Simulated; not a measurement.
# K2CdSe2O6, PBE with spin-orbit coupling: a self-consistent calculation at fixed positions

Program: an electronic-structure code (development build), plane waves with its own PAW datasets. The cell is strained, with displaced atoms. It was generated, and needn't be a real material.

## Input

Lengths are in Å, energies in eV and positions fractional. Keys for the starting density, mixing and convergence are left out.

```yaml
crystal:
  lattice:
    - [5.765355, -0.024933, -0.006236]
    - [-2.90427, 4.921458, 0.01355]
    - [0.007482, -3.259304, 6.331553]
  atoms:
    - { symbol: K, position: [0.781904, 0.575623, 0.37691] }
    - { symbol: K, position: [0.167372, 0.377555, 0.577224] }
    - { symbol: Cd, position: [0.954246, 0.977025, 0.003182] }
    - { symbol: Se, position: [0.627919, 0.237452, 0.877385] }
    - { symbol: Se, position: [0.376595, 0.754355, 0.093311] }
    - { symbol: O, position: [0.753608, 0.059892, 0.783342] }
    - { symbol: O, position: [0.751878, 0.506953, 0.776124] }
    - { symbol: O, position: [0.29449, 0.011595, 0.763232] }
    - { symbol: O, position: [0.274, 0.98814, 0.263069] }
    - { symbol: O, position: [0.708248, 0.981856, 0.219949] }
    - { symbol: O, position: [0.232063, 0.489543, 0.208941] }
kpoints:
  mp_grid: { grid: [4, 4, 3], shift: [0.5, 0.0, 0.0] }
magnetization:
  noncollinear: true
  spin_orbit: true
scf:
  occupations: { method: gaussian, width: 0.1034 }
hamiltonian:
  pseudopotentials: { kind: paw_fr }
  xc: pbe
basis:
  ecutwfc: 420
```

## Result

- Free energy: -25672.7041 eV per cell, -2333.8822 eV per atom (its zero depends on the PAW datasets)
- Energy extrapolated to zero smearing: -25672.7041 eV per cell
- Valence electrons: 106
- k-points at the start of the run: 24
- Spin: spinor wavefunctions, with every site's spin moment under 0.01 μB

Electrons near each atom are the smooth valence density's integral over a sphere (radii in Å: K 1.40, Cd 1.40, Se 1.40, O 0.95). The spheres may overlap, only waves up to 11 Å⁻¹ are summed, and the values aren't ionic charges.

| Atom | Electrons |
|---|---|
| K 1 | 7.84 |
| K 2 | 7.83 |
| Cd 3 | 18.82 |
| Se 4 | 17.91 |
| Se 5 | 16.49 |
| O 6 | 6.07 |
| O 7 | 5.71 |
| O 8 | 5.80 |
| O 9 | 5.65 |
| O 10 | 5.84 |
| O 11 | 5.63 |

Long-wave Fourier components of the smooth valence density, as its integral over the cell times exp(-iG·r), in electrons:

| h k l | d, Å | Re | Im |
|---|---|---|---|
| 0 0 1 | 6.338 | 32.5 | -0.02 |
| 1 -1 0 | 4.832 | -4.73 | 2.86 |
| 1 0 0 | 4.793 | -0.73 | 5.81 |
| 0 1 -1 | 4.748 | 2.38 | 3.73 |
| 1 -1 1 | 4.412 | 12.0 | 2.14 |
| 1 0 -1 | 4.392 | 12.5 | 6.36 |
| 0 1 0 | 4.369 | 17.0 | -0.69 |
| 1 -1 -1 | 3.449 | -14.4 | 7.58 |
| 1 0 1 | 3.430 | -15.5 | 4.76 |
| 0 1 -2 | 3.408 | -13.9 | 4.28 |
| 0 0 2 | 3.169 | -4.37 | 2.14 |
| 1 -1 2 | 3.019 | 42.2 | 6.29 |
| 1 0 -2 | 3.016 | 38.8 | 1.09 |
| 0 1 1 | 3.013 | 39.1 | 5.44 |

This state isn't known to be the ground state.
